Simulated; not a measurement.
# O6NiMoSr2, a composed functional: a self-consistent calculation at fixed positions

Program: an electronic-structure code (development build), plane waves with its own PAW datasets. The cell matches entry 4031530 of the Crystallography Open Database, at 1.030 times its volume per atom.

## Input

Lengths are in Å, energies in eV and positions fractional. Keys for the starting density, mixing and convergence are left out.

```yaml
crystal:
  lattice:
    - [-2.80252311, 2.80252311, 3.98735598]
    - [2.80252311, -2.80252311, 3.98735598]
    - [2.80252311, 2.80252311, -3.98735598]
  atoms:
    - { symbol: O, position: [0.2426, 0.2426, 0.0] }
    - { symbol: O, position: [0.7574, 0.7574, 0.0] }
    - { symbol: Ni, position: [0.5, 0.5, 0.0] }
    - { symbol: Mo, position: [0.0, 0.0, 0.0] }
    - { symbol: Sr, position: [0.75, 0.25, 0.5] }
    - { symbol: Sr, position: [0.25, 0.75, 0.5] }
    - { symbol: O, position: [0.2187, 0.2689, 0.4876] }
    - { symbol: O, position: [0.2689, 0.7813, 0.0502] }
    - { symbol: O, position: [0.7813, 0.7311, 0.5124] }
    - { symbol: O, position: [0.7311, 0.2187, 0.9498] }
kpoints:
  mp_grid: { grid: [4, 4, 5], shift: [0.0, 0.0, 0.0] }
magnetization:
  spin_polarized: false
scf:
  occupations: { method: fermi_dirac }
  lower_state_search: "off"
hamiltonian:
  pseudopotentials: { kind: paw }
  xc: { exchange: r2scan, correlation: pbe }
basis:
  ecutwfc: 500
```

## Result

- Free energy: -21341.2038 eV per cell, -2134.1204 eV per atom (its zero depends on the PAW datasets)
- Energy extrapolated to zero smearing: -21341.1315 eV per cell
- Valence electrons: 88
- k-points at the start of the run: 42
- Spin: not polarised

Electrons near each atom are the smooth valence density's integral over a sphere (radii in Å: O 0.95, Ni 1.38, Mo 1.40, Sr 1.40). The spheres may overlap, only waves up to 11 Å⁻¹ are summed, and the values aren't ionic charges.

| Atom | Electrons |
|---|---|
| O 1 | 5.75 |
| O 2 | 5.75 |
| Ni 3 | 17.73 |
| Mo 4 | 13.53 |
| Sr 5 | 8.00 |
| Sr 6 | 8.00 |
| O 7 | 5.75 |
| O 8 | 5.75 |
| O 9 | 5.75 |
| O 10 | 5.75 |

Long-wave Fourier components of the smooth valence density, as its integral over the cell times exp(-iG·r), in electrons:

| h k l | d, Å | Re | Im |
|---|---|---|---|
| 0 1 0 | 4.586 | -4.03 | 0.00 |
| 0 1 -1 | 4.586 | -4.03 | 0.00 |
| 1 0 0 | 4.586 | -4.03 | 0.00 |
| 1 0 -1 | 4.586 | -4.03 | 0.00 |
| 1 1 -1 | 3.987 | 22.6 | 0.00 |
| 0 0 1 | 3.963 | 22.0 | 0.00 |
| 1 -1 0 | 3.963 | 22.0 | 0.00 |
| 0 2 -1 | 2.811 | 19.5 | 0.00 |
| 1 1 0 | 2.811 | 19.5 | 0.00 |
| 1 1 -2 | 2.811 | 19.5 | 0.00 |
| 2 0 -1 | 2.811 | 19.5 | 0.00 |
| 1 -1 1 | 2.803 | 20.7 | 0.00 |
| 1 -1 -1 | 2.803 | 20.7 | 0.00 |
| 1 2 -2 | 2.402 | -6.73 | 0.00 |

This state isn't known to be the ground state.
